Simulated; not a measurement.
# As2Ca6, PBE: a self-consistent calculation at fixed positions

Program: an electronic-structure code (development build), plane waves with its own PAW datasets. The cell is a known structure type with other elements put in, at an estimated volume. It was generated, and needn't be a real material.

## Input

Lengths are in Å, energies in eV and positions fractional. Keys for the starting density, mixing and convergence are left out.

```yaml
crystal:
  lattice:
    - [2.624166, 4.545185, 0.0]
    - [-2.624166, 4.545185, 0.0]
    - [0.0, 0.0, 9.343396]
  atoms:
    - { symbol: As, position: [0.3333, 0.3334, 0.25] }
    - { symbol: As, position: [0.6666, 0.6667, 0.75] }
    - { symbol: Ca, position: [0.0, 0.0, 0.25] }
    - { symbol: Ca, position: [0.0, 0.0, 0.75] }
    - { symbol: Ca, position: [0.3333, 0.3334, 0.597] }
    - { symbol: Ca, position: [0.6666, 0.6667, 0.097] }
    - { symbol: Ca, position: [0.3333, 0.3334, 0.903] }
    - { symbol: Ca, position: [0.6667, 0.6667, 0.403] }
kpoints:
  mp_grid: { grid: [4, 4, 2], shift: [0.0, 0.0, 0.5] }
magnetization:
  spin_polarized: false
scf:
  occupations: { method: fermi_dirac, width: 0.0135 }
  lower_state_search: "off"
hamiltonian:
  pseudopotentials: { kind: paw }
  xc: pbe
basis:
  ecutwfc: 420
```

## Result

- Free energy: -20615.5893 eV per cell, -2576.9487 eV per atom (its zero depends on the PAW datasets)
- Energy extrapolated to zero smearing: -20615.5867 eV per cell
- Valence electrons: 90
- k-points at the start of the run: 16
- Spin: not polarised

Electrons near each atom are the smooth valence density's integral over a sphere (radii in Å: As 1.40, Ca 1.40). The spheres may overlap, only waves up to 11 Å⁻¹ are summed, and the values aren't ionic charges.

| Atom | Electrons |
|---|---|
| As 1 | 13.99 |
| As 2 | 13.99 |
| Ca 3 | 8.51 |
| Ca 4 | 8.51 |
| Ca 5 | 8.51 |
| Ca 6 | 8.51 |
| Ca 7 | 8.51 |
| Ca 8 | 8.51 |

Long-wave Fourier components of the smooth valence density, as its integral over the cell times exp(-iG·r), in electrons:

| h k l | d, Å | Re | Im |
|---|---|---|---|
| 0 0 2 | 4.672 | -29.6 | 0.00 |
| 0 1 0 | 4.545 | -12.3 | 0.01 |
| 1 0 0 | 4.545 | -12.3 | -0.01 |
| 1 1 0 | 4.545 | -12.2 | 0.00 |
| 0 1 1 | 4.087 | -6.97 | 0.00 |
| 0 1 -1 | 4.087 | 6.97 | 0.00 |
| 1 0 1 | 4.087 | -6.97 | -0.01 |
| 1 0 -1 | 4.087 | 6.97 | 0.00 |
| 1 1 1 | 4.087 | 6.98 | 0.00 |
| 1 1 -1 | 4.087 | -6.97 | 0.00 |
| 0 1 2 | 3.258 | -5.20 | 0.00 |
| 0 1 -2 | 3.258 | -5.20 | 0.00 |
| 1 0 2 | 3.258 | -5.20 | 0.01 |
| 1 0 -2 | 3.258 | -5.20 | 0.00 |

This state isn't known to be the ground state.
